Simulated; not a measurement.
# DyLi3B, a composed functional: a self-consistent calculation at fixed positions

Program: an electronic-structure code (development build), plane waves with its own PAW datasets. The cell is a known structure type with other elements put in, then strained and with its atoms displaced. It was generated, and needn't be a real material.

## Input

Lengths are in Å, energies in eV and positions fractional. Keys for the starting density, mixing and convergence are left out.

```yaml
crystal:
  lattice:
    - [3.976795, 0.063672, -0.012767]
    - [0.063672, 3.888247, 0.022053]
    - [-0.012767, 0.022053, 3.848323]
  atoms:
    - { symbol: Dy, position: [0.946729, 0.043188, 0.976044] }
    - { symbol: Li, position: [0.009876, 0.474138, 0.529905] }
    - { symbol: Li, position: [0.517855, 0.003146, 0.48893] }
    - { symbol: Li, position: [0.51698, 0.521043, 0.997499] }
    - { symbol: B, position: [0.490915, 0.515323, 0.478858] }
kpoints:
  mp_grid: { grid: [5, 5, 5], shift: [0.5, 0.5, 0.0] }
magnetization:
  spin_polarized: false
scf:
  occupations: { method: fermi_dirac, width: 0.1316 }
  lower_state_search: "off"
hamiltonian:
  pseudopotentials: { kind: paw }
  xc: { exchange: { rpbe: 0.42, b88: 0.58 }, correlation: pbe }
basis:
  ecutwfc: 420
```

## Result

- Free energy: -11393.3102 eV per cell, -2278.6620 eV per atom (its zero depends on the PAW datasets)
- Energy extrapolated to zero smearing: -11392.7638 eV per cell
- Valence electrons: 32
- k-points at the start of the run: 63
- Spin: not polarised

Electrons near each atom are the smooth valence density's integral over a sphere (radii in Å: Dy 1.40, Li 1.40, B 1.15). The spheres may overlap, only waves up to 11 Å⁻¹ are summed, and the values aren't ionic charges.

| Atom | Electrons |
|---|---|
| Dy 1 | 18.04 |
| Li 2 | 3.66 |
| Li 3 | 3.75 |
| Li 4 | 3.79 |
| B 5 | 2.75 |

Long-wave Fourier components of the smooth valence density, as its integral over the cell times exp(-iG·r), in electrons:

| h k l | d, Å | Re | Im |
|---|---|---|---|
| 1 0 0 | 3.975 | 9.79 | 5.15 |
| 0 1 0 | 3.886 | 10.0 | -3.88 |
| 0 0 1 | 3.848 | 10.4 | 2.21 |
| 1 1 0 | 2.825 | 11.6 | 0.34 |
| 1 0 -1 | 2.774 | 11.2 | 1.76 |
| 1 0 1 | 2.756 | 10.0 | 6.32 |
| 0 1 1 | 2.750 | 11.3 | -1.31 |
| 1 -1 0 | 2.735 | 9.20 | 7.54 |
| 0 1 -1 | 2.719 | 10.0 | -4.08 |
| 1 1 1 | 2.281 | 13.9 | 1.50 |
| 1 1 -1 | 2.273 | 14.0 | -1.03 |
| 1 -1 -1 | 2.243 | 13.0 | 4.07 |
| 1 -1 1 | 2.216 | 11.2 | 6.00 |
| 2 0 0 | 1.988 | 11.4 | 4.64 |

This state isn't known to be the ground state.
